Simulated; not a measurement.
# Ni4As4Se4, a composed functional: a self-consistent calculation at fixed positions

Program: an electronic-structure code (development build), plane waves with its own PAW datasets. The cell is disordered. It was generated, and needn't be a real material.

## Input

Lengths are in Å, energies in eV and positions fractional. Keys for the starting density, mixing and convergence are left out.

```yaml
crystal:
  lattice:
    - [6.706347, 0.115226, 0.721946]
    - [-0.514136, 5.831434, -0.701041]
    - [-0.295899, 0.012657, 5.288311]
  atoms:
    - { symbol: Ni, position: [0.638399, 0.469647, 0.523397] }
    - { symbol: Ni, position: [0.069802, 0.75883, 0.271409] }
    - { symbol: Ni, position: [0.076997, 0.033505, 0.703451] }
    - { symbol: Ni, position: [0.718054, 0.914684, 0.445466] }
    - { symbol: As, position: [0.017338, 0.443653, 0.588783] }
    - { symbol: As, position: [0.465962, 0.81845, 0.077681] }
    - { symbol: As, position: [0.335272, 0.721275, 0.615582] }
    - { symbol: As, position: [0.473995, 0.134014, 0.770756] }
    - { symbol: Se, position: [0.821295, 0.728161, 0.898238] }
    - { symbol: Se, position: [0.242534, 0.441505, 0.971136] }
    - { symbol: Se, position: [0.973281, 0.165262, 0.177554] }
    - { symbol: Se, position: [0.344872, 0.197667, 0.31915] }
kpoints:
  mp_grid: { grid: [3, 3, 4], shift: [0.0, 0.5, 0.0] }
magnetization:
  spin_polarized: false
scf:
  occupations: { method: fermi_dirac }
  lower_state_search: "off"
hamiltonian:
  pseudopotentials: { kind: paw }
  xc: { exchange: r2scan, correlation: pbesol }
basis:
  ecutwfc: 500
```

## Result

- Free energy: -64808.2178 eV per cell, -5400.6848 eV per atom (its zero depends on the PAW datasets)
- Energy extrapolated to zero smearing: -64808.0669 eV per cell
- Valence electrons: 196
- k-points at the start of the run: 19
- Spin: not polarised

Electrons near each atom are the smooth valence density's integral over a sphere (radii in Å: Ni 1.38, As 1.40, Se 1.40). The spheres may overlap, only waves up to 11 Å⁻¹ are summed, and the values aren't ionic charges.

| Atom | Electrons |
|---|---|
| Ni 1 | 17.34 |
| Ni 2 | 17.44 |
| Ni 3 | 17.43 |
| Ni 4 | 17.33 |
| As 5 | 14.16 |
| As 6 | 14.10 |
| As 7 | 14.16 |
| As 8 | 14.11 |
| Se 9 | 15.06 |
| Se 10 | 15.22 |
| Se 11 | 15.13 |
| Se 12 | 15.11 |

Long-wave Fourier components of the smooth valence density, as its integral over the cell times exp(-iG·r), in electrons:

| h k l | d, Å | Re | Im |
|---|---|---|---|
| 1 0 0 | 6.717 | 9.04 | -14.8 |
| 0 1 0 | 5.842 | 11.3 | 12.3 |
| 0 0 1 | 5.259 | -20.8 | 4.21 |
| 1 -1 0 | 4.587 | 15.8 | 2.31 |
| 1 1 0 | 4.248 | -13.0 | 3.50 |
| 1 0 1 | 4.229 | 2.94 | -21.2 |
| 0 1 -1 | 4.136 | 0.42 | 11.0 |
| 1 0 -1 | 4.058 | 3.66 | -7.90 |
| 0 1 1 | 3.714 | 4.43 | -4.10 |
| 1 -1 1 | 3.670 | 9.88 | 15.6 |
| 1 1 -1 | 3.391 | -22.6 | 5.93 |
| 2 0 0 | 3.358 | 14.8 | -4.96 |
| 1 -1 -1 | 3.277 | -2.60 | 12.4 |
| 1 1 1 | 3.224 | -3.84 | 3.23 |

This state isn't known to be the ground state.
